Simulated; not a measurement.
# N2SCH6, a composed functional: a self-consistent calculation at fixed positions

Program: an electronic-structure code (development build), plane waves with its own PAW datasets. The system is an isolated atom, molecule or cluster in a periodic box.

## Input

Lengths are in Å, energies in eV and positions fractional. Keys for the starting density, mixing and convergence are left out.

```yaml
crystal:
  lattice:
    - [11.840629, 0.0, 0.0]
    - [0.0, 11.67915, 0.0]
    - [0.0, 0.0, 11.647625]
  atoms:
    - { symbol: "N", position: [0.421862165, 0.584820702, 0.638317148] }
    - { symbol: S, position: [0.525143345, 0.641356013, 0.529200698] }
    - { symbol: C, position: [0.560189789, 0.496065413, 0.50407223] }
    - { symbol: "N", position: [0.490023363, 0.442619105, 0.435013272] }
    - { symbol: H, position: [0.374125103, 0.526236288, 0.604394856] }
    - { symbol: H, position: [0.353752927, 0.639682534, 0.640385319] }
    - { symbol: H, position: [0.646247073, 0.512981135, 0.46120165] }
    - { symbol: H, position: [0.593810339, 0.448323503, 0.589621108] }
    - { symbol: H, position: [0.514883963, 0.358643987, 0.404789908] }
    - { symbol: H, position: [0.493798512, 0.4796312, 0.359614681] }
kpoints:
  mp_grid: { grid: [1, 1, 1], shift: [0.0, 0.0, 0.0] }
magnetization:
  spin_polarized: false
scf:
  occupations: { method: fixed }
  lower_state_search: "off"
hamiltonian:
  pseudopotentials: { kind: paw }
  xc:
    exchange: { pbe: { weight: 1.0, kappa: 0.775, mu: 0.131 } }
    correlation: pbesol
basis:
  ecutwfc: 420
```

## Result

- Free energy: -1984.7772 eV per cell, -198.4777 eV per atom (its zero depends on the PAW datasets)
- Valence electrons: 26
- k-points at the start of the run: 1
- Spin: not polarised

Electrons near each atom are the smooth valence density's integral over a sphere (radii in Å: N 1.02, S 1.32, C 1.06, H 0.66). The spheres may overlap, only waves up to 11 Å⁻¹ are summed, and the values aren't ionic charges.

| Atom | Electrons |
|---|---|
| N 1 | 5.25 |
| S 2 | 5.59 |
| C 3 | 4.83 |
| N 4 | 5.66 |
| H 5 | 1.06 |
| H 6 | 0.95 |
| H 7 | 0.83 |
| H 8 | 0.74 |
| H 9 | 0.85 |
| H 10 | 1.04 |

Long-wave Fourier components of the smooth valence density, as its integral over the cell times exp(-iG·r), in electrons:

| h k l | d, Å | Re | Im |
|---|---|---|---|
| 1 0 0 | 11.841 | -23.0 | -0.40 |
| 0 1 0 | 11.679 | -21.2 | 4.98 |
| 0 0 1 | 11.648 | -21.5 | 3.37 |
| 1 1 0 | 8.315 | 19.9 | -3.91 |
| 1 -1 0 | 8.315 | 17.6 | 4.35 |
| 1 0 1 | 8.303 | 21.3 | -3.10 |
| 1 0 -1 | 8.303 | 17.0 | 1.74 |
| 0 1 1 | 8.247 | 13.4 | -6.17 |
| 0 1 -1 | 8.247 | 21.8 | -1.38 |
| 1 1 1 | 6.767 | -14.2 | 6.76 |
| 1 1 -1 | 6.767 | -17.9 | 0.91 |
| 1 -1 1 | 6.767 | -20.5 | -2.11 |
| 1 -1 -1 | 6.767 | -9.58 | -2.92 |
| 2 0 0 | 5.920 | 15.7 | 0.55 |

This state isn't known to be the ground state.
